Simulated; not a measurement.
# Cs2Gd2Zn2Se6, a composed functional +U: a self-consistent calculation at fixed positions

Program: an electronic-structure code (development build), plane waves with its own PAW datasets. The cell is strained, with displaced atoms. It was generated, and needn't be a real material.

## Input

Lengths are in Å, energies in eV and positions fractional. Keys for the starting density, mixing and convergence are left out.

```yaml
crystal:
  lattice:
    - [4.161525, -0.011435, -0.034367]
    - [2.102387, -7.924408, -0.020643]
    - [0.090766, -0.004832, -10.971057]
  symmetry: { detect: false, time_reversal: true }
  atoms:
    - { symbol: Cs, position: [0.721314, 0.531838, 0.750798] }
    - { symbol: Cs, position: [0.28443, 0.486988, 0.249384] }
    - { symbol: Gd, position: [0.015875, 0.003607, 0.004182] }
    - { symbol: Gd, position: [0.992496, 0.995256, 0.497814] }
    - { symbol: Zn, position: [0.467862, 0.073781, 0.752303] }
    - { symbol: Zn, position: [0.545625, 0.911438, 0.258286] }
    - { symbol: Se, position: [0.375643, 0.249707, 0.936312] }
    - { symbol: Se, position: [0.617243, 0.747463, 0.445801] }
    - { symbol: Se, position: [0.616813, 0.766114, 0.055847] }
    - { symbol: Se, position: [0.34875, 0.241779, 0.559682] }
    - { symbol: Se, position: [0.074161, 0.881037, 0.734978] }
    - { symbol: Se, position: [0.938949, 0.118865, 0.247539] }
kpoints:
  mp_grid: { grid: [5, 3, 2], shift: [0.0, 0.0, 0.0] }
magnetization:
  spin_polarized: false
scf:
  occupations: { method: fermi_dirac }
hamiltonian:
  pseudopotentials: { kind: paw }
  xc: { exchange: r2scan, correlation: pbe }
  hubbard:
    projectors: all-electron-ortho-atomic
    sites: [{ species: Zn, l: d, u_eff: 4.48 }]
basis:
  ecutwfc: 500
```

## Result

- Free energy: -69580.0765 eV per cell, -5798.3397 eV per atom (its zero depends on the PAW datasets)
- Energy extrapolated to zero smearing: -69579.9315 eV per cell
- Valence electrons: 174
- k-points at the start of the run: 16
- Spin: not polarised

Electrons near each atom are the smooth valence density's integral over a sphere (radii in Å: Cs 1.40, Gd 1.40, Zn 1.40, Se 1.40). The spheres may overlap, only waves up to 11 Å⁻¹ are summed, and the values aren't ionic charges.

| Atom | Electrons |
|---|---|
| Cs 1 | 6.72 |
| Cs 2 | 6.70 |
| Gd 3 | 15.72 |
| Gd 4 | 15.72 |
| Zn 5 | 11.23 |
| Zn 6 | 11.21 |
| Se 7 | 15.11 |
| Se 8 | 15.13 |
| Se 9 | 15.14 |
| Se 10 | 15.09 |
| Se 11 | 15.18 |
| Se 12 | 15.15 |

Eigenvalues of the Hubbard occupation matrices (for one spin):

- Zn 5 3d: 1.00 1.00 1.00 1.00 1.00
- Zn 6 3d: 1.00 1.00 1.00 1.00 1.00

Long-wave Fourier components of the smooth valence density, as its integral over the cell times exp(-iG·r), in electrons:

| h k l | d, Å | Re | Im |
|---|---|---|---|
| 0 0 1 | 10.970 | -1.80 | 0.50 |
| 0 1 0 | 7.919 | 61.5 | 1.81 |
| 0 1 1 | 6.423 | 9.55 | -2.46 |
| 0 1 -1 | 6.418 | -10.2 | -2.04 |
| 0 0 2 | 5.485 | 10.3 | -1.79 |
| 0 1 2 | 4.511 | 3.86 | -2.55 |
| 0 1 -2 | 4.507 | 0.58 | 3.16 |
| 1 1 0 | 4.030 | -6.05 | -3.95 |
| 1 0 0 | 4.019 | -7.18 | -3.09 |
| 0 2 0 | 3.959 | -4.65 | 0.85 |
| 1 1 1 | 3.803 | -16.0 | -2.12 |
| 1 0 1 | 3.793 | 17.0 | -0.89 |
| 1 1 -1 | 3.763 | 16.1 | 2.42 |
| 1 0 -1 | 3.755 | -21.0 | 0.77 |

This state isn't known to be the ground state.
